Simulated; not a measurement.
# Ba3MgNb2O9, r2SCAN: a self-consistent calculation at fixed positions

Program: an electronic-structure code (development build), plane waves with its own PAW datasets. The cell is a slab in vacuum. It was generated, and needn't be a real material.

## Input

Lengths are in Å, energies in eV and positions fractional. Keys for the starting density, mixing and convergence are left out.

```yaml
crystal:
  lattice:
    - [7.045074, 0.0, 0.0]
    - [-0.013817, -5.705512, 0.0]
    - [0.0, 0.0, 21.09056124]
  atoms:
    - { symbol: Ba, position: [0.667622, 0.547219, 0.43766126] }
    - { symbol: Ba, position: [0.326842, 0.038986, 0.51278937] }
    - { symbol: Ba, position: [0.005856, 0.53722, 0.59697611] }
    - { symbol: Mg, position: [0.481879, 0.546023, 0.59431842] }
    - { symbol: Nb, position: [0.174206, 0.555152, 0.4410008] }
    - { symbol: Nb, position: [0.815831, 0.041265, 0.51803137] }
    - { symbol: O, position: [0.997852, 0.776133, 0.48107687] }
    - { symbol: O, position: [0.004203, 0.031053, 0.59651371] }
    - { symbol: O, position: [0.000209, 0.294284, 0.47584368] }
    - { symbol: O, position: [0.326984, 0.290171, 0.40302389] }
    - { symbol: O, position: [0.33458, 0.531387, 0.51750658] }
    - { symbol: O, position: [0.314017, 0.798282, 0.40302536] }
    - { symbol: O, position: [0.685789, 0.042826, 0.43699628] }
    - { symbol: O, position: [0.667988, 0.297539, 0.55698519] }
    - { symbol: O, position: [0.681991, 0.794162, 0.55733823] }
kpoints:
  mp_grid: { grid: [3, 3, 1], shift: [0.0, 0.5, 0.0] }
magnetization:
  spin_polarized: false
scf:
  occupations: { method: fermi_dirac, width: 0.0726 }
  lower_state_search: "off"
hamiltonian:
  pseudopotentials: { kind: paw }
  xc: r2scan
efield:
  axis: 3
  dipole_correction: true
  amplitude: 0.218
basis:
  ecutwfc: 500
```

## Result

- Free energy: -34078.2172 eV per cell, -2271.8811 eV per atom (its zero depends on the PAW datasets)
- Energy extrapolated to zero smearing: -34078.1727 eV per cell
- Valence electrons: 120
- k-points at the start of the run: 5
- Spin: not polarised

Electrons near each atom are the smooth valence density's integral over a sphere (radii in Å: Ba 1.40, Mg 1.40, Nb 1.40, O 0.95). The spheres may overlap, only waves up to 11 Å⁻¹ are summed, and the values aren't ionic charges.

| Atom | Electrons |
|---|---|
| Ba 1 | 7.35 |
| Ba 2 | 7.40 |
| Ba 3 | 7.35 |
| Mg 4 | 9.23 |
| Nb 5 | 11.97 |
| Nb 6 | 11.90 |
| O 7 | 5.78 |
| O 8 | 5.60 |
| O 9 | 5.73 |
| O 10 | 5.56 |
| O 11 | 5.77 |
| O 12 | 5.64 |
| O 13 | 5.64 |
| O 14 | 5.72 |
| O 15 | 5.76 |

Long-wave Fourier components of the smooth valence density, as its integral over the cell times exp(-iG·r), in electrons:

| h k l | d, Å | Re | Im |
|---|---|---|---|
| 0 0 1 | 21.091 | -109 | 2.24 |
| 0 0 2 | 10.545 | 79.2 | -2.91 |
| 1 0 0 | 7.045 | 2.84 | -1.12 |
| 0 0 3 | 7.030 | -41.9 | 1.54 |
| 1 0 1 | 6.682 | -11.1 | 2.68 |
| 1 0 -1 | 6.682 | 4.90 | -3.02 |
| 1 0 2 | 5.858 | 17.6 | 0.04 |
| 1 0 -2 | 5.858 | -9.50 | 6.45 |
| 0 1 0 | 5.705 | -8.93 | 3.59 |
| 0 1 1 | 5.508 | 6.66 | -3.23 |
| 0 1 -1 | 5.508 | 6.98 | -2.56 |
| 0 0 4 | 5.273 | 8.35 | 1.04 |
| 0 1 2 | 5.018 | -1.39 | 0.73 |
| 0 1 -2 | 5.018 | -1.37 | 1.46 |

This state isn't known to be the ground state.
